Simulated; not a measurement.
# Pd6Cd4Sb2, a composed functional: a self-consistent calculation at fixed positions

Program: an electronic-structure code (development build), plane waves with its own PAW datasets. The cell is a known structure type with other elements put in, then strained and with its atoms displaced. It was generated, and needn't be a real material.

## Input

Lengths are in Å, energies in eV and positions fractional. Keys for the starting density, mixing and convergence are left out.

```yaml
crystal:
  lattice:
    - [6.090951, 3.322393, 0.045603]
    - [6.019469, -3.198859, -0.0282]
    - [-0.008525, -0.062476, -5.842827]
  atoms:
    - { symbol: Pd, position: [0.96075, 0.042687, 0.987646] }
    - { symbol: Pd, position: [0.066767, 0.949281, 0.487814] }
    - { symbol: Cd, position: [0.658313, 0.978223, 0.680375] }
    - { symbol: Cd, position: [0.347589, 0.016775, 0.197656] }
    - { symbol: Cd, position: [0.014322, 0.338102, 0.687601] }
    - { symbol: Cd, position: [0.002046, 0.644941, 0.21317] }
    - { symbol: Sb, position: [0.28959, 0.707736, 0.803744] }
    - { symbol: Sb, position: [0.728582, 0.275246, 0.295964] }
    - { symbol: Pd, position: [0.411176, 0.317565, 0.017589] }
    - { symbol: Pd, position: [0.550663, 0.679643, 0.501193] }
    - { symbol: Pd, position: [0.681898, 0.579254, 0.006231] }
    - { symbol: Pd, position: [0.325822, 0.451807, 0.490424] }
kpoints:
  mp_grid: { grid: [3, 3, 3], shift: [0.5, 0.5, 0.5] }
magnetization:
  spin_polarized: false
scf:
  occupations: { method: fermi_dirac }
  lower_state_search: "off"
hamiltonian:
  pseudopotentials: { kind: paw }
  xc: { exchange: { slater: 0.77, b88: 0.23 }, correlation: lda }
basis:
  ecutwfc: 420
```

## Result

- Free energy: -86782.3889 eV per cell, -7231.8657 eV per atom (its zero depends on the PAW datasets)
- Energy extrapolated to zero smearing: -86782.3077 eV per cell
- Valence electrons: 218
- k-points at the start of the run: 14
- Spin: not polarised

Electrons near each atom are the smooth valence density's integral over a sphere (radii in Å: Pd 1.40, Cd 1.40, Sb 1.40). The spheres may overlap, only waves up to 11 Å⁻¹ are summed, and the values aren't ionic charges.

| Atom | Electrons |
|---|---|
| Pd 1 | 17.56 |
| Pd 2 | 17.66 |
| Cd 3 | 18.71 |
| Cd 4 | 18.86 |
| Cd 5 | 18.75 |
| Cd 6 | 18.87 |
| Sb 7 | 13.67 |
| Sb 8 | 13.58 |
| Pd 9 | 17.41 |
| Pd 10 | 17.50 |
| Pd 11 | 17.38 |
| Pd 12 | 17.55 |

Long-wave Fourier components of the smooth valence density, as its integral over the cell times exp(-iG·r), in electrons:

| h k l | d, Å | Re | Im |
|---|---|---|---|
| 1 1 0 | 6.054 | 14.2 | -2.25 |
| 0 0 1 | 5.842 | -3.97 | -4.99 |
| 1 0 0 | 5.791 | -1.87 | -6.89 |
| 0 1 0 | 5.690 | -2.41 | 2.69 |
| 1 1 -1 | 4.209 | -7.39 | -0.95 |
| 1 1 1 | 4.199 | -0.70 | 1.01 |
| 1 0 -1 | 4.156 | 5.44 | 6.03 |
| 0 1 1 | 4.113 | 0.44 | -7.68 |
| 1 0 1 | 4.071 | -3.96 | 7.49 |
| 0 1 -1 | 4.040 | 0.42 | -11.5 |
| 2 1 0 | 3.465 | 27.4 | -2.81 |
| 1 2 0 | 3.400 | 21.0 | -0.62 |
| 1 -1 0 | 3.260 | 12.1 | 5.22 |
| 2 2 0 | 3.027 | -15.5 | -3.36 |

This state isn't known to be the ground state.
